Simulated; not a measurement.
# I6Cs2Pt, PBE: a self-consistent calculation at fixed positions

Program: an electronic-structure code (development build), plane waves with its own PAW datasets. The cell is a slab in vacuum. It was generated, and needn't be a real material.

## Input

Lengths are in Å, energies in eV and positions fractional. Keys for the starting density, mixing and convergence are left out.

```yaml
crystal:
  lattice:
    - [7.768448, 0.0, 0.0]
    - [4.037977, -7.171174, 0.0]
    - [0.0, 0.0, 14.372315]
  atoms:
    - { symbol: I, position: [0.360584, 0.914693, 0.146721] }
    - { symbol: I, position: [0.918509, 0.363922, 0.148232] }
    - { symbol: I, position: [0.127793, 0.559886, 0.391529] }
    - { symbol: I, position: [0.579134, 0.060402, 0.405042] }
    - { symbol: I, position: [0.583897, 0.498953, 0.396259] }
    - { symbol: I, position: [0.90337, 0.906103, 0.162396] }
    - { symbol: Cs, position: [0.426604, 0.351288, 0.1644] }
    - { symbol: Cs, position: [0.046535, 0.038783, 0.411548] }
    - { symbol: Pt, position: [0.017805, 0.03395, 0.062165] }
kpoints:
  mp_grid: { grid: [3, 3, 1], shift: [0.5, 0.5, 0.0] }
magnetization:
  spin_polarized: false
scf:
  occupations: { method: fermi_dirac }
  lower_state_search: "off"
hamiltonian:
  pseudopotentials: { kind: paw }
  xc: pbe
basis:
  ecutwfc: 420
```

## Result

- Free energy: -68944.3857 eV per cell, -7660.4873 eV per atom (its zero depends on the PAW datasets)
- Energy extrapolated to zero smearing: -68944.2309 eV per cell
- Valence electrons: 138
- k-points at the start of the run: 5
- Spin: not polarised

Electrons near each atom are the smooth valence density's integral over a sphere (radii in Å: I 1.40, Cs 1.40, Pt 1.40). The spheres may overlap, only waves up to 11 Å⁻¹ are summed, and the values aren't ionic charges.

| Atom | Electrons |
|---|---|
| I 1 | 15.05 |
| I 2 | 15.05 |
| I 3 | 14.99 |
| I 4 | 15.03 |
| I 5 | 14.98 |
| I 6 | 15.37 |
| Cs 7 | 6.68 |
| Cs 8 | 6.68 |
| Pt 9 | 17.16 |

Long-wave Fourier components of the smooth valence density, as its integral over the cell times exp(-iG·r), in electrons:

| h k l | d, Å | Re | Im |
|---|---|---|---|
| 0 0 1 | 14.372 | 2.05 | -88.8 |
| 0 0 2 | 7.186 | 8.77 | -10.3 |
| 0 1 0 | 7.171 | 19.0 | -6.20 |
| 1 1 0 | 6.892 | 20.1 | 0.63 |
| 1 0 0 | 6.769 | 16.3 | 1.62 |
| 0 1 1 | 6.417 | 23.8 | -10.7 |
| 0 1 -1 | 6.417 | 28.8 | 7.03 |
| 1 1 1 | 6.214 | 12.2 | -32.1 |
| 1 1 -1 | 6.214 | 10.4 | -14.1 |
| 1 0 1 | 6.124 | 28.9 | -11.9 |
| 1 0 -1 | 6.124 | 25.9 | 5.60 |
| 0 1 2 | 5.076 | 5.48 | -32.7 |
| 0 1 -2 | 5.076 | 8.67 | 25.3 |
| 1 1 2 | 4.974 | -16.6 | -8.65 |

This state isn't known to be the ground state.
